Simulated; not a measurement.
# NiF, a composed functional: a self-consistent calculation at fixed positions

Program: an electronic-structure code (development build), plane waves with its own PAW datasets. The cell is a known structure type with other elements put in, at an estimated volume. It was generated, and needn't be a real material.

## Input

Lengths are in Å, energies in eV and positions fractional. Keys for the starting density, mixing and convergence are left out.

```yaml
crystal:
  lattice:
    - [2.93598713, 0.0, 0.0]
    - [0.0, 2.93598713, 0.0]
    - [0.0, 0.0, 5.08904521]
  atoms:
    - { symbol: Ni, position: [0.0, 0.0, 0.0], spin: 2.0 }
    - { symbol: F, position: [0.5, 0.5, 0.5] }
kpoints:
  mp_grid: { grid: [6, 6, 4], shift: [0, 0, 0] }
magnetization:
  spin_polarized: true
scf:
  occupations: { method: fermi_dirac }
hamiltonian:
  pseudopotentials: { kind: paw }
  xc:
    exchange: pbe
    correlation: pbe
    exx: { coeff: 0.474, omega: 0.206 }
basis:
  ecutwfc: 420
```

## Result

- Free energy: -6641.0222 eV per cell, -3320.5111 eV per atom (its zero depends on the PAW datasets)
- Energy extrapolated to zero smearing: -6641.0195 eV per cell
- Valence electrons: 25
- k-points at the start of the run: 30
- Spin: collinear
- Total spin moment of the cell: about 1.0 μB

Electrons near each atom are the smooth valence density's integral over a sphere (radii in Å: Ni 1.38, F 0.96). The spheres may overlap, only waves up to 11 Å⁻¹ are summed, and the values aren't ionic charges. The spin moments are the program's own, from other spheres that don't overlap.

| Atom | Electrons | Spin moment, μB |
|---|---|---|
| Ni 1 | 16.70 | 0.99 |
| F 2 | 6.60 | 0.01 |

Long-wave Fourier components of the smooth valence density, as its integral over the cell times exp(-iG·r), in electrons:

| h k l | d, Å | Re | Im |
|---|---|---|---|
| 0 0 1 | 5.089 | 9.12 | 0.00 |
| 0 1 0 | 2.936 | 7.95 | 0.00 |
| 1 0 0 | 2.936 | 7.95 | 0.00 |
| 0 0 2 | 2.545 | 17.8 | 0.00 |
| 0 1 1 | 2.543 | 17.6 | 0.00 |
| 0 1 -1 | 2.543 | 17.6 | 0.00 |
| 1 0 1 | 2.543 | 17.6 | 0.00 |
| 1 0 -1 | 2.543 | 17.6 | 0.00 |
| 1 1 0 | 2.076 | 15.1 | 0.00 |
| 1 -1 0 | 2.076 | 15.1 | 0.00 |
| 0 1 2 | 1.923 | 6.81 | 0.00 |
| 0 1 -2 | 1.923 | 6.81 | 0.00 |
| 1 0 2 | 1.923 | 6.81 | 0.00 |
| 1 0 -2 | 1.923 | 6.81 | 0.00 |

A later search on this cell and these settings reached a state 123 meV per atom lower, so the state above isn't the ground state.
